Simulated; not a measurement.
# Mo4Rh12, PBE: a self-consistent calculation at fixed positions

Program: an electronic-structure code (development build), plane waves with its own PAW datasets. The cell is a slab in vacuum. It was generated, and needn't be a real material.

## Input

Lengths are in Å, energies in eV and positions fractional. Keys for the starting density, mixing and convergence are left out.

```yaml
crystal:
  lattice:
    - [5.536059, 0.0, 0.0]
    - [2.874213, -4.737604, 0.0]
    - [0.0, 0.0, 15.872883]
  atoms:
    - { symbol: Mo, position: [0.335628, 0.310443, 0.205782] }
    - { symbol: Mo, position: [0.369711, 0.277884, 0.478927] }
    - { symbol: Mo, position: [0.644398, 0.675643, 0.0601] }
    - { symbol: Mo, position: [0.675784, 0.628598, 0.33571] }
    - { symbol: Rh, position: [0.862702, 0.781073, 0.200832] }
    - { symbol: Rh, position: [0.828068, 0.831559, 0.483705] }
    - { symbol: Rh, position: [0.62407, 0.188189, 0.085341] }
    - { symbol: Rh, position: [0.687068, 0.156855, 0.331364] }
    - { symbol: Rh, position: [0.797743, 0.345102, 0.195328] }
    - { symbol: Rh, position: [0.812655, 0.32054, 0.479145] }
    - { symbol: Rh, position: [0.178805, 0.176201, 0.064178] }
    - { symbol: Rh, position: [0.137144, 0.196009, 0.339034] }
    - { symbol: Rh, position: [0.334583, 0.820062, 0.194313] }
    - { symbol: Rh, position: [0.349603, 0.803669, 0.474501] }
    - { symbol: Rh, position: [0.129381, 0.665356, 0.064584] }
    - { symbol: Rh, position: [0.149313, 0.656225, 0.345367] }
kpoints:
  mp_grid: { grid: [4, 4, 1], shift: [0.5, 0.5, 0.0] }
magnetization:
  spin_polarized: false
scf:
  occupations: { method: fermi_dirac }
  lower_state_search: "off"
hamiltonian:
  pseudopotentials: { kind: paw }
  xc: pbe
basis:
  ecutwfc: 420
```

## Result

- Free energy: -96652.8248 eV per cell, -6040.8015 eV per atom (its zero depends on the PAW datasets)
- Energy extrapolated to zero smearing: -96652.4899 eV per cell
- Valence electrons: 260
- k-points at the start of the run: 8
- Spin: not polarised

Electrons near each atom are the smooth valence density's integral over a sphere (radii in Å: Mo 1.40, Rh 1.40). The spheres may overlap, only waves up to 11 Å⁻¹ are summed, and the values aren't ionic charges.

| Atom | Electrons |
|---|---|
| Mo 1 | 12.93 |
| Mo 2 | 12.54 |
| Mo 3 | 12.55 |
| Mo 4 | 12.77 |
| Rh 5 | 16.56 |
| Rh 6 | 16.24 |
| Rh 7 | 16.60 |
| Rh 8 | 16.49 |
| Rh 9 | 16.69 |
| Rh 10 | 16.27 |
| Rh 11 | 16.32 |
| Rh 12 | 16.52 |
| Rh 13 | 16.44 |
| Rh 14 | 16.25 |
| Rh 15 | 16.31 |
| Rh 16 | 16.44 |

Long-wave Fourier components of the smooth valence density, as its integral over the cell times exp(-iG·r), in electrons:

| h k l | d, Å | Re | Im |
|---|---|---|---|
| 0 0 1 | 15.873 | -18.7 | -150 |
| 0 0 2 | 7.936 | 21.6 | -12.3 |
| 0 0 3 | 5.291 | -26.8 | -46.8 |
| 1 1 0 | 4.826 | 2.78 | 3.69 |
| 0 1 0 | 4.738 | -2.83 | -2.27 |
| 1 0 0 | 4.733 | 3.24 | 4.89 |
| 1 1 1 | 4.618 | -4.33 | -0.47 |
| 1 1 -1 | 4.618 | -9.63 | 5.15 |
| 0 1 1 | 4.540 | -6.60 | 3.26 |
| 0 1 -1 | 4.540 | 0.33 | -5.04 |
| 1 0 1 | 4.536 | 1.94 | -12.8 |
| 1 0 -1 | 4.536 | -3.83 | -4.97 |
| 1 1 2 | 4.124 | -0.08 | 2.89 |
| 1 1 -2 | 4.124 | -3.94 | -2.82 |

This state isn't known to be the ground state.
